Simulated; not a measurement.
# Pb4F8, r2SCAN with spin-orbit coupling: a self-consistent calculation at fixed positions

Program: an electronic-structure code (development build), plane waves with its own PAW datasets. The cell matches entry 9009197 of the Crystallography Open Database, at 1.024 times its volume per atom.

## Input

Lengths are in Å, energies in eV and positions fractional. Keys for the starting density, mixing and convergence are left out.

```yaml
crystal:
  lattice:
    - [7.696566, 0.0, 0.0]
    - [0.0, 6.478086, 0.0]
    - [0.0, 0.0, 3.921975]
  atoms:
    - { symbol: Pb, position: [0.103, 0.244, 0.25] }
    - { symbol: Pb, position: [0.897, 0.756, 0.75] }
    - { symbol: Pb, position: [0.603, 0.256, 0.75] }
    - { symbol: Pb, position: [0.397, 0.744, 0.25] }
    - { symbol: F, position: [0.085, 0.858, 0.25] }
    - { symbol: F, position: [0.915, 0.142, 0.75] }
    - { symbol: F, position: [0.585, 0.642, 0.75] }
    - { symbol: F, position: [0.415, 0.358, 0.25] }
    - { symbol: F, position: [0.814, 0.449, 0.25] }
    - { symbol: F, position: [0.186, 0.551, 0.75] }
    - { symbol: F, position: [0.314, 0.051, 0.75] }
    - { symbol: F, position: [0.686, 0.949, 0.25] }
kpoints:
  mp_grid: { grid: [3, 3, 5], shift: [0.5, 0.0, 0.0] }
magnetization:
  noncollinear: true
  spin_orbit: true
scf:
  occupations: { method: fermi_dirac }
hamiltonian:
  pseudopotentials: { kind: paw_fr }
  xc: r2scan
basis:
  ecutwfc: 500
```

## Result

- Free energy: -54033.1804 eV per cell, -4502.7650 eV per atom (its zero depends on the PAW datasets)
- Energy extrapolated to zero smearing: -54033.1804 eV per cell
- Valence electrons: 112
- k-points at the start of the run: 12
- Spin: spinor wavefunctions, with every site's spin moment under 0.01 μB

Electrons near each atom are the smooth valence density's integral over a sphere (radii in Å: Pb 1.40, F 0.96). The spheres may overlap, only waves up to 11 Å⁻¹ are summed, and the values aren't ionic charges.

| Atom | Electrons |
|---|---|
| Pb 1 | 11.70 |
| Pb 2 | 11.70 |
| Pb 3 | 11.70 |
| Pb 4 | 11.70 |
| F 5 | 6.71 |
| F 6 | 6.71 |
| F 7 | 6.71 |
| F 8 | 6.71 |
| F 9 | 6.67 |
| F 10 | 6.67 |
| F 11 | 6.67 |
| F 12 | 6.67 |

Long-wave Fourier components of the smooth valence density, as its integral over the cell times exp(-iG·r), in electrons:

| h k l | d, Å | Re | Im |
|---|---|---|---|
| 1 1 0 | 4.956 | 5.59 | 0.00 |
| 1 -1 0 | 4.956 | 5.59 | 0.00 |
| 2 0 0 | 3.848 | 4.60 | 0.00 |
| 1 0 1 | 3.494 | -10.7 | 0.00 |
| 1 0 -1 | 3.494 | 10.7 | 0.00 |
| 2 1 0 | 3.308 | -10.2 | 0.00 |
| 2 -1 0 | 3.308 | 10.2 | 0.00 |
| 0 2 0 | 3.239 | -18.3 | 0.00 |
| 1 1 1 | 3.075 | -12.1 | 0.00 |
| 1 1 -1 | 3.075 | 12.1 | 0.00 |
| 1 -1 1 | 3.075 | 12.1 | 0.00 |
| 1 -1 -1 | 3.075 | -12.1 | 0.00 |
| 1 2 0 | 2.985 | -2.46 | 0.00 |
| 1 -2 0 | 2.985 | 2.46 | 0.00 |

This state isn't known to be the ground state.
